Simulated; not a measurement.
# Ir4Se2, PBE: a self-consistent calculation at fixed positions

Program: an electronic-structure code (development build), plane waves with its own PAW datasets. The cell is a known structure type with other elements put in, at an estimated volume. It was generated, and needn't be a real material.

## Input

Lengths are in Å, energies in eV and positions fractional. Keys for the starting density, mixing and convergence are left out.

```yaml
crystal:
  lattice:
    - [0.0, 3.688994, 3.688994]
    - [3.688994, 0.0, 3.688994]
    - [3.688994, 3.688994, 0.0]
  atoms:
    - { symbol: Ir, position: [0.625, 0.625, 0.625] }
    - { symbol: Ir, position: [0.125, 0.625, 0.625] }
    - { symbol: Ir, position: [0.625, 0.625, 0.125] }
    - { symbol: Ir, position: [0.625, 0.125, 0.625] }
    - { symbol: Se, position: [0.0, 0.0, 0.0] }
    - { symbol: Se, position: [0.25, 0.25, 0.25] }
kpoints:
  mp_grid: { grid: [4, 4, 4], shift: [0.0, 0.0, 0.0] }
magnetization:
  spin_polarized: false
scf:
  occupations: { method: fermi_dirac }
  lower_state_search: "off"
hamiltonian:
  pseudopotentials: { kind: paw }
  xc: pbe
basis:
  ecutwfc: 420
```

## Result

- Free energy: -58673.4143 eV per cell, -9778.9024 eV per atom (its zero depends on the PAW datasets)
- Energy extrapolated to zero smearing: -58673.2703 eV per cell
- Valence electrons: 100
- k-points at the start of the run: 8
- Spin: not polarised

Electrons near each atom are the smooth valence density's integral over a sphere (radii in Å: Ir 1.40, Se 1.40). The spheres may overlap, only waves up to 11 Å⁻¹ are summed, and the values aren't ionic charges.

| Atom | Electrons |
|---|---|
| Ir 1 | 16.13 |
| Ir 2 | 16.13 |
| Ir 3 | 16.13 |
| Ir 4 | 16.13 |
| Se 5 | 14.66 |
| Se 6 | 14.66 |

Long-wave Fourier components of the smooth valence density, as its integral over the cell times exp(-iG·r), in electrons:

| h k l | d, Å | Re | Im |
|---|---|---|---|
| 0 0 1 | 4.260 | -5.29 | 5.29 |
| 0 1 0 | 4.260 | -5.29 | 5.29 |
| 1 0 0 | 4.260 | -5.29 | 5.29 |
| 1 1 1 | 4.260 | -5.29 | -5.29 |
| 0 1 -1 | 2.608 | 19.5 | 0.00 |
| 1 0 -1 | 2.608 | 19.5 | 0.00 |
| 1 1 2 | 2.608 | 19.5 | 0.00 |
| 1 -1 0 | 2.608 | 19.5 | 0.00 |
| 1 2 1 | 2.608 | 19.5 | 0.00 |
| 2 1 1 | 2.608 | 19.5 | 0.00 |
| 0 1 2 | 2.224 | 18.2 | 18.2 |
| 0 2 1 | 2.224 | 18.2 | 18.2 |
| 1 0 2 | 2.224 | 18.2 | 18.2 |
| 1 1 -1 | 2.224 | 18.2 | -18.2 |

This state isn't known to be the ground state.
